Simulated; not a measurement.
# Yb3Pt4, a composed functional: a self-consistent calculation at fixed positions

Program: an electronic-structure code (development build), plane waves with its own PAW datasets. The system is an isolated atom, molecule or cluster in a periodic box.

## Input

Lengths are in Å, energies in eV and positions fractional. Keys for the starting density, mixing and convergence are left out.

```yaml
crystal:
  lattice:
    - [13.29306, 0.0, 0.0]
    - [0.0, 14.433386, 0.0]
    - [0.0, 0.0, 12.968797]
  atoms:
    - { symbol: Yb, position: [0.538057112, 0.504808666, 0.490625595] }
    - { symbol: Pt, position: [0.642949332, 0.474160582, 0.672326795] }
    - { symbol: Pt, position: [0.505030653, 0.705576541, 0.493336877] }
    - { symbol: Pt, position: [0.405475077, 0.354515347, 0.461442367] }
    - { symbol: Yb, position: [0.49911524, 0.294423459, 0.638299233] }
    - { symbol: Pt, position: [0.319680144, 0.53585633, 0.457490321] }
    - { symbol: Yb, position: [0.680319856, 0.635302648, 0.327673205] }
kpoints:
  mp_grid: { grid: [1, 1, 1], shift: [0.0, 0.0, 0.0] }
magnetization:
  spin_polarized: false
scf:
  occupations: { method: gaussian, width: 0.092 }
  lower_state_search: standard
hamiltonian:
  pseudopotentials: { kind: paw }
  xc: { exchange: r2scan, correlation: pbe }
basis:
  ecutwfc: 500
```

## Result

- Free energy: -91536.0031 eV per cell, -13076.5719 eV per atom (its zero depends on the PAW datasets)
- Energy extrapolated to zero smearing: -91535.9557 eV per cell
- Valence electrons: 144
- k-points at the start of the run: 1
- Spin: not polarised

Electrons near each atom are the smooth valence density's integral over a sphere (radii in Å: Yb 1.40, Pt 1.40). The spheres may overlap, only waves up to 11 Å⁻¹ are summed, and the values aren't ionic charges.

| Atom | Electrons |
|---|---|
| Yb 1 | 21.99 |
| Pt 2 | 16.81 |
| Pt 3 | 16.73 |
| Pt 4 | 16.87 |
| Yb 5 | 21.99 |
| Pt 6 | 16.69 |
| Yb 7 | 21.93 |

Long-wave Fourier components of the smooth valence density, as its integral over the cell times exp(-iG·r), in electrons:

| h k l | d, Å | Re | Im |
|---|---|---|---|
| 0 1 0 | 14.433 | -95.9 | 0.02 |
| 1 0 0 | 13.293 | -106 | 14.9 |
| 0 0 1 | 12.969 | -109 | 1.84 |
| 1 1 0 | 9.778 | 48.2 | -2.82 |
| 1 -1 0 | 9.778 | 84.3 | -19.8 |
| 0 1 1 | 9.647 | 105 | 1.30 |
| 0 1 -1 | 9.647 | 40.7 | -1.91 |
| 1 0 1 | 9.283 | 84.2 | -8.20 |
| 1 0 -1 | 9.283 | 84.2 | 13.3 |
| 1 1 1 | 7.808 | -59.7 | 13.5 |
| 1 1 -1 | 7.808 | -24.6 | -24.7 |
| 1 -1 1 | 7.808 | -36.6 | -11.4 |
| 1 -1 -1 | 7.808 | -90.9 | 14.3 |
| 0 2 0 | 7.217 | 13.2 | -5.72 |

This state isn't known to be the ground state.
